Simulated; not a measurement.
# Os4Te8, a composed functional: a self-consistent calculation at fixed positions

Program: an electronic-structure code (development build), plane waves with its own PAW datasets. The cell is strained, with displaced atoms. It was generated, and needn't be a real material.

## Input

Lengths are in Å, energies in eV and positions fractional. Keys for the starting density, mixing and convergence are left out.

```yaml
crystal:
  lattice:
    - [6.408219, 0.024112, 0.020735]
    - [0.024112, 6.406182, -0.071824]
    - [0.020735, -0.071824, 6.369222]
  atoms:
    - { symbol: Os, position: [0.990041, 0.996279, 0.979763] }
    - { symbol: Os, position: [0.500477, 0.016615, 0.524409] }
    - { symbol: Os, position: [0.495794, 0.498212, 0.989883] }
    - { symbol: Os, position: [0.002717, 0.497742, 0.51208] }
    - { symbol: Te, position: [0.381062, 0.382868, 0.389442] }
    - { symbol: Te, position: [0.114724, 0.608546, 0.883363] }
    - { symbol: Te, position: [0.893261, 0.142975, 0.628416] }
    - { symbol: Te, position: [0.620511, 0.877958, 0.105974] }
    - { symbol: Te, position: [0.60548, 0.632468, 0.617751] }
    - { symbol: Te, position: [0.8843, 0.37997, 0.117355] }
    - { symbol: Te, position: [0.116902, 0.8951, 0.380149] }
    - { symbol: Te, position: [0.379531, 0.113401, 0.858449] }
kpoints:
  mp_grid: { grid: [3, 3, 3], shift: [0.0, 0.0, 0.5] }
magnetization:
  spin_polarized: false
scf:
  occupations: { method: fermi_dirac, width: 0.0502 }
  lower_state_search: "off"
hamiltonian:
  pseudopotentials: { kind: paw }
  xc: { exchange: { rpbe: 0.75, slater: 0.25 }, correlation: pbe }
basis:
  ecutwfc: 420
```

## Result

- Free energy: -100690.5916 eV per cell, -8390.8826 eV per atom (its zero depends on the PAW datasets)
- Energy extrapolated to zero smearing: -100690.5915 eV per cell
- Valence electrons: 192
- k-points at the start of the run: 14
- Spin: not polarised

Electrons near each atom are the smooth valence density's integral over a sphere (radii in Å: Os 1.40, Te 1.40). The spheres may overlap, only waves up to 11 Å⁻¹ are summed, and the values aren't ionic charges.

| Atom | Electrons |
|---|---|
| Os 1 | 15.03 |
| Os 2 | 15.15 |
| Os 3 | 14.95 |
| Os 4 | 15.04 |
| Te 5 | 14.30 |
| Te 6 | 14.37 |
| Te 7 | 14.39 |
| Te 8 | 14.25 |
| Te 9 | 14.31 |
| Te 10 | 14.28 |
| Te 11 | 14.21 |
| Te 12 | 14.46 |

Long-wave Fourier components of the smooth valence density, as its integral over the cell times exp(-iG·r), in electrons:

| h k l | d, Å | Re | Im |
|---|---|---|---|
| 1 0 0 | 6.408 | 0.62 | -1.18 |
| 0 1 0 | 6.405 | -0.47 | -3.09 |
| 0 0 1 | 6.368 | -0.30 | 9.07 |
| 0 1 -1 | 4.567 | -1.61 | 1.30 |
| 1 1 0 | 4.547 | -1.48 | -1.56 |
| 1 0 1 | 4.532 | 2.56 | 1.88 |
| 1 -1 0 | 4.513 | 0.27 | 3.05 |
| 1 0 -1 | 4.502 | 0.52 | 5.14 |
| 0 1 1 | 4.466 | 1.46 | 5.78 |
| 1 1 -1 | 3.721 | 8.31 | 4.27 |
| 1 -1 1 | 3.718 | 7.27 | 0.53 |
| 1 1 1 | 3.681 | 10.1 | -0.85 |
| 1 -1 -1 | 3.647 | 9.45 | 4.40 |
| 2 0 0 | 3.204 | 48.8 | 1.44 |

This state isn't known to be the ground state.
